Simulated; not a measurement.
# NaO, PBE: a self-consistent calculation at fixed positions

Program: an electronic-structure code (development build), plane waves with its own PAW datasets. The system is an isolated atom, molecule or cluster in a periodic box.

## Input

Lengths are in Å, energies in eV and positions fractional. Keys for the starting density, mixing and convergence are left out.

```yaml
crystal:
  lattice:
    - [11.936954, 0.0, 0.0]
    - [0.0, 12.253032, 0.0]
    - [0.0, 0.0, 9.298867]
  atoms:
    - { symbol: Na, position: [0.76025, 0.095975, 0.067012] }
    - { symbol: O, position: [0.975542, 0.175607, 0.014378] }
kpoints:
  mp_grid: { grid: [1, 1, 1], shift: [0.0, 0.0, 0.0] }
magnetization:
  spin_polarized: false
scf:
  occupations: { method: cold, width: 0.135 }
  lower_state_search: "off"
hamiltonian:
  pseudopotentials: { kind: paw }
  xc: pbe
basis:
  ecutwfc: 420
```

## Result

- Free energy: -2048.7628 eV per cell, -1024.3814 eV per atom (its zero depends on the PAW datasets)
- Energy extrapolated to zero smearing: -2048.7558 eV per cell
- Valence electrons: 15
- k-points at the start of the run: 1
- Spin: not polarised

Electrons near each atom are the smooth valence density's integral over a sphere (radii in Å: Na 1.40, O 0.95). The spheres may overlap, only waves up to 11 Å⁻¹ are summed, and the values aren't ionic charges.

| Atom | Electrons |
|---|---|
| Na 1 | 8.08 |
| O 2 | 5.23 |

Long-wave Fourier components of the smooth valence density, as its integral over the cell times exp(-iG·r), in electrons:

| h k l | d, Å | Re | Im |
|---|---|---|---|
| 0 1 0 | 12.253 | 9.66 | -10.4 |
| 1 0 0 | 11.937 | 6.99 | 9.16 |
| 0 0 1 | 9.299 | 13.7 | -3.87 |
| 1 1 0 | 8.550 | 8.73 | 1.17 |
| 1 -1 0 | 8.550 | -2.17 | 12.9 |
| 0 1 1 | 7.407 | 6.42 | -12.6 |
| 0 1 -1 | 7.407 | 11.1 | -6.71 |
| 1 0 1 | 7.336 | 9.90 | 7.43 |
| 1 0 -1 | 7.336 | 3.26 | 8.99 |
| 1 1 1 | 6.294 | 10.0 | -1.57 |
| 1 1 -1 | 6.294 | 5.93 | 3.06 |
| 1 -1 1 | 6.294 | 1.45 | 13.3 |
| 1 -1 -1 | 6.294 | -5.09 | 10.4 |
| 0 2 0 | 6.127 | -0.77 | -12.1 |

This state isn't known to be the ground state.
